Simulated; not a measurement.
# S4Rb4Cd2, PBE0: a self-consistent calculation at fixed positions

Program: an electronic-structure code (development build), plane waves with its own PAW datasets. The cell is a known structure type with other elements put in, then strained and with its atoms displaced. It was generated, and needn't be a real material.

## Input

Lengths are in Å, energies in eV and positions fractional. Keys for the starting density, mixing and convergence are left out.

```yaml
crystal:
  lattice:
    - [0.072014, -0.08485, 6.549344]
    - [7.408849, -0.034518, 0.081441]
    - [3.636561, 7.008186, -3.322508]
  atoms:
    - { symbol: S, position: [0.901354, 0.231509, 0.822465] }
    - { symbol: S, position: [0.042968, 0.728583, 0.149641] }
    - { symbol: S, position: [0.598857, 0.082058, 0.224047] }
    - { symbol: S, position: [0.399767, 0.914903, 0.7996] }
    - { symbol: Rb, position: [0.119477, 0.179428, 0.279074] }
    - { symbol: Rb, position: [0.849461, 0.813002, 0.690869] }
    - { symbol: Rb, position: [0.351967, 0.469644, 0.706208] }
    - { symbol: Rb, position: [0.645327, 0.521032, 0.289968] }
    - { symbol: Cd, position: [0.253609, 0.99848, 0.006598] }
    - { symbol: Cd, position: [0.751583, 0.963678, 0.013075] }
kpoints:
  mp_grid: { grid: [2, 2, 2], shift: [0, 0, 0] }
magnetization:
  spin_polarized: false
scf:
  occupations: { method: fermi_dirac }
hamiltonian:
  pseudopotentials: { kind: paw }
  xc: pbe0
basis:
  ecutwfc: 420
```

## Result

The hybrid ran on the mesh above. Its free energy and density were then corrected to a 3×3×3 mesh, by adding the change that a PBE run showed between the two meshes.

- Free energy: -33213.4223 eV per cell, -3321.3422 eV per atom (its zero depends on the PAW datasets)
- Valence electrons: 100
- k-points at the start of the run: 8
- Spin: not polarised

Electrons near each atom are the smooth valence density's integral over a sphere (radii in Å: S 1.32, Rb 1.40, Cd 1.40). The spheres may overlap, only waves up to 11 Å⁻¹ are summed, and the values aren't ionic charges.

| Atom | Electrons |
|---|---|
| S 1 | 5.41 |
| S 2 | 5.59 |
| S 3 | 5.27 |
| S 4 | 5.33 |
| Rb 5 | 7.46 |
| Rb 6 | 7.46 |
| Rb 7 | 7.44 |
| Rb 8 | 7.45 |
| Cd 9 | 18.86 |
| Cd 10 | 19.14 |

Long-wave Fourier components of the smooth valence density, as its integral over the cell times exp(-iG·r), in electrons:

| h k l | d, Å | Re | Im |
|---|---|---|---|
| 0 0 1 | 6.981 | 36.7 | -2.40 |
| 0 1 0 | 6.567 | 36.4 | 4.03 |
| 0 1 1 | 6.520 | 33.3 | 2.73 |
| 1 0 -1 | 5.986 | -1.17 | 0.11 |
| 1 0 0 | 5.870 | 1.35 | 2.43 |
| 1 1 0 | 4.959 | -3.26 | 0.29 |
| 1 -1 -1 | 4.853 | 3.80 | -0.67 |
| 1 1 -1 | 4.092 | 2.78 | -1.91 |
| 1 -1 -2 | 4.010 | -1.56 | 1.31 |
| 1 1 1 | 3.996 | -8.40 | 0.10 |
| 1 -1 0 | 3.961 | 10.3 | 0.03 |
| 0 1 -1 | 3.957 | 38.4 | 5.19 |
| 0 1 2 | 3.925 | 39.6 | 3.68 |
| 1 0 -2 | 3.840 | 1.28 | 1.16 |

This state isn't known to be the ground state.
